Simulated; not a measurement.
# CeSi2Ti2C, PBE: a self-consistent calculation at fixed positions

Program: an electronic-structure code (development build), plane waves with its own PAW datasets. The cell is a known structure type with other elements put in, at an estimated volume. It was generated, and needn't be a real material.

## Input

Lengths are in Å, energies in eV and positions fractional. Keys for the starting density, mixing and convergence are left out.

```yaml
crystal:
  lattice:
    - [4.12009798, 0.0, 0.0]
    - [0.0, 4.12009798, 0.0]
    - [0.0, 0.0, 5.42674541]
  atoms:
    - { symbol: Ce, position: [0.0, 0.0, 0.0] }
    - { symbol: Si, position: [0.5, 0.5, 0.224] }
    - { symbol: Si, position: [0.5, 0.5, 0.776] }
    - { symbol: Ti, position: [0.0, 0.5, 0.5] }
    - { symbol: Ti, position: [0.5, 0.0, 0.5] }
    - { symbol: C, position: [0.0, 0.0, 0.5] }
kpoints:
  mp_grid: { grid: [5, 5, 4], shift: [0.5, 0.5, 0.0] }
magnetization:
  spin_polarized: true
scf:
  occupations: { method: cold, width: 0.1998 }
hamiltonian:
  pseudopotentials: { kind: paw }
  xc: pbe
basis:
  ecutwfc: 420
```

## Result

- Free energy: -13101.7210 eV per cell, -2183.6202 eV per atom (its zero depends on the PAW datasets)
- Energy extrapolated to zero smearing: -13101.7140 eV per cell
- Valence electrons: 48
- k-points at the start of the run: 18
- Spin: collinear, with every site's spin moment under 0.01 μB

Electrons near each atom are the smooth valence density's integral over a sphere (radii in Å: Ce 1.40, Si 1.40, Ti 1.40, C 1.06). The spheres may overlap, only waves up to 11 Å⁻¹ are summed, and the values aren't ionic charges.

| Atom | Electrons |
|---|---|
| Ce 1 | 9.35 |
| Si 2 | 3.65 |
| Si 3 | 3.65 |
| Ti 4 | 11.52 |
| Ti 5 | 11.52 |
| C 6 | 3.92 |

Long-wave Fourier components of the smooth valence density, as its integral over the cell times exp(-iG·r), in electrons:

| h k l | d, Å | Re | Im |
|---|---|---|---|
| 0 0 1 | 5.427 | -14.1 | 0.00 |
| 0 1 0 | 4.120 | 5.89 | 0.00 |
| 1 0 0 | 4.120 | 5.89 | 0.00 |
| 0 1 1 | 3.281 | 2.15 | 0.00 |
| 0 1 -1 | 3.281 | 2.15 | 0.00 |
| 1 0 1 | 3.281 | 2.15 | 0.00 |
| 1 0 -1 | 3.281 | 2.15 | 0.00 |
| 1 1 0 | 2.913 | -5.64 | 0.00 |
| 1 -1 0 | 2.913 | -5.64 | 0.00 |
| 0 0 2 | 2.713 | 17.7 | 0.00 |
| 1 1 1 | 2.567 | 14.2 | 0.00 |
| 1 1 -1 | 2.567 | 14.2 | 0.00 |
| 1 -1 1 | 2.567 | 14.2 | 0.00 |
| 1 -1 -1 | 2.567 | 14.2 | 0.00 |

This state isn't known to be the ground state. An open f shell has many self-consistent states, and a run often ends in a higher one.
